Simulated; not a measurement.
# Ru4Lu4Ge4, PBE: a self-consistent calculation at fixed positions

Program: an electronic-structure code (development build), plane waves with its own PAW datasets. The cell is a known structure type with other elements put in, at an estimated volume. It was generated, and needn't be a real material.

## Input

Lengths are in Å, energies in eV and positions fractional. Keys for the starting density, mixing and convergence are left out.

```yaml
crystal:
  lattice:
    - [7.272123, 0.0, 0.0]
    - [0.0, 4.372671, 0.0]
    - [0.0, 0.0, 6.970627]
  atoms:
    - { symbol: Ru, position: [0.63935, 0.25, 0.42977] }
    - { symbol: Ru, position: [0.86065, 0.75, 0.92977] }
    - { symbol: Ru, position: [0.13935, 0.25, 0.07023] }
    - { symbol: Ru, position: [0.36065, 0.75, 0.57023] }
    - { symbol: Lu, position: [0.98464, 0.25, 0.6748] }
    - { symbol: Lu, position: [0.51536, 0.75, 0.1748] }
    - { symbol: Lu, position: [0.48464, 0.25, 0.8252] }
    - { symbol: Lu, position: [0.01536, 0.75, 0.3252] }
    - { symbol: Ge, position: [0.30369, 0.25, 0.39051] }
    - { symbol: Ge, position: [0.19631, 0.75, 0.89051] }
    - { symbol: Ge, position: [0.80369, 0.25, 0.10949] }
    - { symbol: Ge, position: [0.69631, 0.75, 0.60949] }
kpoints:
  mp_grid: { grid: [3, 4, 3], shift: [0.0, 0.5, 0.5] }
magnetization:
  spin_polarized: false
scf:
  occupations: { method: gaussian, width: 0.0121 }
  lower_state_search: "off"
hamiltonian:
  pseudopotentials: { kind: paw }
  xc: pbe
basis:
  ecutwfc: 420
```

## Result

- Free energy: -99631.9843 eV per cell, -8302.6654 eV per atom (its zero depends on the PAW datasets)
- Energy extrapolated to zero smearing: -99631.9834 eV per cell
- Valence electrons: 220
- k-points at the start of the run: 8
- Spin: not polarised

Electrons near each atom are the smooth valence density's integral over a sphere (radii in Å: Ru 1.40, Lu 1.40, Ge 1.40). The spheres may overlap, only waves up to 11 Å⁻¹ are summed, and the values aren't ionic charges.

| Atom | Electrons |
|---|---|
| Ru 1 | 15.33 |
| Ru 2 | 15.33 |
| Ru 3 | 15.33 |
| Ru 4 | 15.33 |
| Lu 5 | 22.97 |
| Lu 6 | 22.97 |
| Lu 7 | 22.97 |
| Lu 8 | 22.97 |
| Ge 9 | 13.31 |
| Ge 10 | 13.31 |
| Ge 11 | 13.31 |
| Ge 12 | 13.31 |

Long-wave Fourier components of the smooth valence density, as its integral over the cell times exp(-iG·r), in electrons:

| h k l | d, Å | Re | Im |
|---|---|---|---|
| 1 0 1 | 5.032 | 4.42 | 0.00 |
| 1 0 -1 | 5.032 | 4.42 | 0.00 |
| 0 1 1 | 3.704 | 21.2 | 0.00 |
| 0 1 -1 | 3.704 | -21.2 | 0.00 |
| 2 0 0 | 3.636 | 32.8 | 0.00 |
| 0 0 2 | 3.485 | -7.81 | 0.00 |
| 1 1 1 | 3.301 | -2.71 | 0.00 |
| 1 1 -1 | 3.301 | -2.71 | 0.00 |
| 1 -1 1 | 3.301 | 2.71 | 0.00 |
| 1 -1 -1 | 3.301 | 2.71 | 0.00 |
| 2 0 1 | 3.224 | -13.6 | 0.00 |
| 2 0 -1 | 3.224 | 13.6 | 0.00 |
| 1 0 2 | 3.143 | 18.3 | 0.00 |
| 1 0 -2 | 3.143 | -18.3 | 0.00 |

This state isn't known to be the ground state.
